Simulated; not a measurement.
# V4P4Na4O20, r2SCAN: a self-consistent calculation at fixed positions

Program: an electronic-structure code (development build), plane waves with its own PAW datasets. The cell is strained, with displaced atoms. It was generated, and needn't be a real material.

## Input

Lengths are in Å, energies in eV and positions fractional. Keys for the starting density, mixing and convergence are left out.

```yaml
crystal:
  lattice:
    - [9.857645, -0.061057, 6.431164]
    - [-0.014347, 8.622209, -0.057895]
    - [-3.146845, -0.038921, 6.679799]
  atoms:
    - { symbol: V, position: [0.380737, 0.242786, 0.671252] }
    - { symbol: V, position: [0.894077, 0.259674, 0.156603] }
    - { symbol: V, position: [0.116395, 0.773643, 0.857946] }
    - { symbol: V, position: [0.643083, 0.758803, 0.352217] }
    - { symbol: P, position: [0.112628, 0.452622, 0.110383] }
    - { symbol: P, position: [0.628984, 0.436308, 0.607817] }
    - { symbol: P, position: [0.369677, 0.941719, 0.378303] }
    - { symbol: P, position: [0.87378, 0.930816, 0.903415] }
    - { symbol: Na, position: [0.125896, 0.42564, 0.587757] }
    - { symbol: Na, position: [0.627581, 0.405706, 0.081707] }
    - { symbol: Na, position: [0.384992, 0.919716, 0.893957] }
    - { symbol: Na, position: [0.877002, 0.915365, 0.407857] }
    - { symbol: O, position: [0.384282, 0.169497, 0.375049] }
    - { symbol: O, position: [0.861238, 0.16139, 0.862023] }
    - { symbol: O, position: [0.138894, 0.693187, 0.124392] }
    - { symbol: O, position: [0.62613, 0.649124, 0.602712] }
    - { symbol: O, position: [0.44114, 0.042493, 0.702234] }
    - { symbol: O, position: [0.936887, 0.047292, 0.185504] }
    - { symbol: O, position: [0.08118, 0.537162, 0.798945] }
    - { symbol: O, position: [0.585062, 0.552257, 0.305341] }
    - { symbol: O, position: [0.038756, 0.309069, 0.036378] }
    - { symbol: O, position: [0.522016, 0.323785, 0.567402] }
    - { symbol: O, position: [0.467783, 0.842464, 0.437088] }
    - { symbol: O, position: [0.969484, 0.82823, 0.957701] }
    - { symbol: O, position: [0.324764, 0.459845, 0.570795] }
    - { symbol: O, position: [0.822452, 0.455966, 0.065464] }
    - { symbol: O, position: [0.185084, 0.984899, 0.972662] }
    - { symbol: O, position: [0.666441, 0.965998, 0.45292] }
    - { symbol: O, position: [0.215531, 0.186256, 0.685214] }
    - { symbol: O, position: [0.707521, 0.175199, 0.214431] }
    - { symbol: O, position: [0.271965, 0.655516, 0.816198] }
    - { symbol: O, position: [0.787136, 0.690671, 0.309532] }
kpoints:
  mp_grid: { grid: [2, 2, 3], shift: [0.5, 0.5, 0.5] }
magnetization:
  spin_polarized: false
scf:
  occupations: { method: gaussian, width: 0.2835 }
  lower_state_search: "off"
hamiltonian:
  pseudopotentials: { kind: paw }
  xc: r2scan
basis:
  ecutwfc: 500
```

## Result

- Free energy: -31996.6170 eV per cell, -999.8943 eV per atom (its zero depends on the PAW datasets)
- Energy extrapolated to zero smearing: -31996.2503 eV per cell
- Valence electrons: 228
- k-points at the start of the run: 6
- Spin: not polarised

Electrons near each atom are the smooth valence density's integral over a sphere (radii in Å: V 1.40, P 1.39, Na 1.40, O 0.95). The spheres may overlap, only waves up to 11 Å⁻¹ are summed, and the values aren't ionic charges.

| Atom | Electrons |
|---|---|
| V 1 | 12.42 |
| V 2 | 12.25 |
| V 3 | 12.15 |
| V 4 | 12.70 |
| P 5 | 4.77 |
| P 6 | 5.07 |
| P 7 | 5.26 |
| P 8 | 5.30 |
| Na 9 | 8.71 |
| Na 10 | 8.37 |
| Na 11 | 8.72 |
| Na 12 | 8.40 |
| O 13 | 5.44 |
| O 14 | 5.38 |
| O 15 | 5.40 |
| O 16 | 5.57 |
| O 17 | 5.56 |
| O 18 | 5.53 |
| O 19 | 5.48 |
| O 20 | 5.51 |
| O 21 | 5.75 |
| O 22 | 5.76 |
| O 23 | 5.75 |
| O 24 | 5.88 |
| O 25 | 5.32 |
| O 26 | 5.38 |
| O 27 | 5.32 |
| O 28 | 5.40 |
| O 29 | 5.38 |
| O 30 | 5.28 |
| O 31 | 5.32 |
| O 32 | 5.52 |

Long-wave Fourier components of the smooth valence density, as its integral over the cell times exp(-iG·r), in electrons:

| h k l | d, Å | Re | Im |
|---|---|---|---|
| 1 0 0 | 11.658 | 0.78 | 0.72 |
| 0 1 0 | 8.622 | 3.67 | -2.07 |
| 0 0 1 | 7.314 | 0.84 | -0.07 |
| 1 -1 0 | 6.962 | 1.08 | -2.86 |
| 1 1 0 | 6.903 | -3.36 | 1.88 |
| 1 0 1 | 6.618 | 110 | -7.66 |
| 1 0 -1 | 5.845 | -0.52 | -0.15 |
| 2 0 0 | 5.829 | 1.51 | -3.02 |
| 0 1 -1 | 5.603 | -2.66 | 1.01 |
| 0 1 1 | 5.552 | 5.89 | -3.08 |
| 1 -1 1 | 5.284 | -21.2 | -23.6 |
| 1 1 1 | 5.216 | 21.1 | -23.7 |
| 2 0 1 | 4.898 | 0.60 | 2.36 |
| 2 -1 0 | 4.849 | -27.4 | 50.3 |

This state isn't known to be the ground state.
